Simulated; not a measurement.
# Mg2Si8Os6, PBE: a self-consistent calculation at fixed positions

Program: an electronic-structure code (development build), plane waves with its own PAW datasets. The cell is a known structure type with other elements put in, then strained and with its atoms displaced. It was generated, and needn't be a real material.

## Input

Lengths are in Å, energies in eV and positions fractional. Keys for the starting density, mixing and convergence are left out.

```yaml
crystal:
  lattice:
    - [3.205176, 0.000169, -0.029631]
    - [1.602243, -6.519352, -0.037433]
    - [0.099266, -0.03722, -10.719887]
  atoms:
    - { symbol: Mg, position: [0.503666, 0.960963, 0.005479] }
    - { symbol: Mg, position: [0.470973, 0.001257, 0.476431] }
    - { symbol: Si, position: [0.158179, 0.698231, 0.888144] }
    - { symbol: Si, position: [0.836816, 0.347618, 0.406678] }
    - { symbol: Si, position: [0.816207, 0.31351, 0.11817] }
    - { symbol: Si, position: [0.105436, 0.72394, 0.598245] }
    - { symbol: Si, position: [0.370367, 0.270878, 0.74099] }
    - { symbol: Si, position: [0.600828, 0.735566, 0.240536] }
    - { symbol: Os, position: [0.050689, 0.967616, 0.753868] }
    - { symbol: Os, position: [0.019752, 0.023547, 0.23562] }
    - { symbol: Si, position: [0.771239, 0.670186, 0.752194] }
    - { symbol: Si, position: [0.345527, 0.293846, 0.234618] }
    - { symbol: Os, position: [0.212309, 0.58118, 0.383245] }
    - { symbol: Os, position: [0.828093, 0.396908, 0.880047] }
    - { symbol: Os, position: [0.868076, 0.418123, 0.594342] }
    - { symbol: Os, position: [0.203503, 0.587326, 0.107158] }
kpoints:
  mp_grid: { grid: [6, 3, 2], shift: [0.5, 0.0, 0.0] }
magnetization:
  spin_polarized: false
scf:
  occupations: { method: fermi_dirac }
  lower_state_search: "off"
hamiltonian:
  pseudopotentials: { kind: paw }
  xc: pbe
basis:
  ecutwfc: 420
```

## Result

- Free energy: -77234.7403 eV per cell, -4827.1713 eV per atom (its zero depends on the PAW datasets)
- Energy extrapolated to zero smearing: -77234.6062 eV per cell
- Valence electrons: 148
- k-points at the start of the run: 18
- Spin: not polarised

Electrons near each atom are the smooth valence density's integral over a sphere (radii in Å: Mg 1.40, Si 1.40, Os 1.40). The spheres may overlap, only waves up to 11 Å⁻¹ are summed, and the values aren't ionic charges.

| Atom | Electrons |
|---|---|
| Mg 1 | 8.99 |
| Mg 2 | 8.93 |
| Si 3 | 4.57 |
| Si 4 | 4.93 |
| Si 5 | 4.77 |
| Si 6 | 4.31 |
| Si 7 | 4.26 |
| Si 8 | 4.37 |
| Os 9 | 15.19 |
| Os 10 | 15.28 |
| Si 11 | 5.06 |
| Si 12 | 5.02 |
| Os 13 | 15.49 |
| Os 14 | 15.25 |
| Os 15 | 15.47 |
| Os 16 | 15.37 |

Long-wave Fourier components of the smooth valence density, as its integral over the cell times exp(-iG·r), in electrons:

| h k l | d, Å | Re | Im |
|---|---|---|---|
| 0 0 1 | 10.718 | 0.79 | -2.46 |
| 0 1 0 | 6.519 | -9.71 | 2.02 |
| 0 1 1 | 5.587 | 10.7 | 1.71 |
| 0 1 -1 | 5.553 | -4.32 | 2.59 |
| 0 0 2 | 5.359 | -7.32 | 0.23 |
| 0 1 2 | 4.154 | -13.1 | 0.30 |
| 0 1 -2 | 4.126 | -14.8 | 1.40 |
| 0 0 3 | 3.573 | -7.70 | -4.00 |
| 0 2 0 | 3.260 | 41.5 | 5.90 |
| 0 1 3 | 3.142 | 16.0 | 2.55 |
| 0 2 1 | 3.125 | -27.5 | -1.22 |
| 0 1 -3 | 3.124 | -17.0 | 8.57 |
| 0 2 -1 | 3.113 | 22.4 | 5.39 |
| 1 0 0 | 3.112 | 20.6 | -7.87 |

This state isn't known to be the ground state.
